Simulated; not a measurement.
# H3Si3Ga3Ca3, r2SCAN: a self-consistent calculation at fixed positions

Program: an electronic-structure code (development build), plane waves with its own PAW datasets. The cell is a slab in vacuum. It was generated, and needn't be a real material.

## Input

Lengths are in Å, energies in eV and positions fractional. Keys for the starting density, mixing and convergence are left out.

```yaml
crystal:
  lattice:
    - [4.161657, 0.0, 0.0]
    - [0.047567, -4.843688, 0.0]
    - [0.0, 0.0, 26.52463814]
  atoms:
    - { symbol: H, position: [0.61671, 0.911042, 0.32508265] }
    - { symbol: H, position: [0.071268, 0.928536, 0.45151955] }
    - { symbol: H, position: [0.579496, 0.949642, 0.59338478] }
    - { symbol: Si, position: [0.086143, 0.40296, 0.36323023] }
    - { symbol: Si, position: [0.603975, 0.455169, 0.50349294] }
    - { symbol: Si, position: [0.078879, 0.413612, 0.64252967] }
    - { symbol: Ga, position: [0.56543, 0.552748, 0.32045678] }
    - { symbol: Ga, position: [0.107797, 0.575047, 0.45725902] }
    - { symbol: Ga, position: [0.511441, 0.565394, 0.58923689] }
    - { symbol: Ca, position: [0.581006, 0.005743, 0.41492778] }
    - { symbol: Ca, position: [0.064643, 0.978535, 0.54131871] }
    - { symbol: Ca, position: [0.565883, 0.009218, 0.67954323] }
kpoints:
  mp_grid: { grid: [4, 4, 1], shift: [0.0, 0.5, 0.0] }
magnetization:
  spin_polarized: false
scf:
  occupations: { method: fermi_dirac }
  lower_state_search: "off"
hamiltonian:
  pseudopotentials: { kind: paw }
  xc: r2scan
efield:
  axis: 3
  dipole_correction: true
basis:
  ecutwfc: 500
```

## Result

- Free energy: -18801.9564 eV per cell, -1566.8297 eV per atom (its zero depends on the PAW datasets)
- Energy extrapolated to zero smearing: -18801.9149 eV per cell
- Valence electrons: 84
- k-points at the start of the run: 8
- Spin: not polarised

Electrons near each atom are the smooth valence density's integral over a sphere (radii in Å: H 0.66, Si 1.40, Ga 1.40, Ca 1.40). The spheres may overlap, only waves up to 11 Å⁻¹ are summed, and the values aren't ionic charges.

| Atom | Electrons |
|---|---|
| H 1 | 0.62 |
| H 2 | 0.69 |
| H 3 | 0.65 |
| Si 4 | 3.20 |
| Si 5 | 3.39 |
| Si 6 | 3.11 |
| Ga 7 | 11.96 |
| Ga 8 | 12.23 |
| Ga 9 | 12.17 |
| Ca 10 | 8.40 |
| Ca 11 | 8.38 |
| Ca 12 | 8.34 |

Long-wave Fourier components of the smooth valence density, as its integral over the cell times exp(-iG·r), in electrons:

| h k l | d, Å | Re | Im |
|---|---|---|---|
| 0 0 1 | 26.525 | -62.5 | -2.27 |
| 0 0 2 | 13.262 | 18.3 | 1.40 |
| 0 0 3 | 8.841 | 10.8 | 1.77 |
| 0 0 4 | 6.631 | -9.65 | -2.81 |
| 0 0 5 | 5.305 | -3.12 | -1.25 |
| 0 1 0 | 4.844 | -12.2 | 10.9 |
| 0 1 1 | 4.765 | 11.4 | 1.52 |
| 0 1 -1 | 4.765 | 6.29 | -19.4 |
| 0 1 2 | 4.550 | -3.05 | -1.34 |
| 0 1 -2 | 4.550 | -0.66 | 11.0 |
| 0 0 6 | 4.421 | 2.65 | 7.98 |
| 0 1 3 | 4.248 | -5.56 | -10.3 |
| 0 1 -3 | 4.248 | -0.07 | 6.71 |
| 1 0 0 | 4.162 | -16.3 | 1.43 |

This state isn't known to be the ground state.
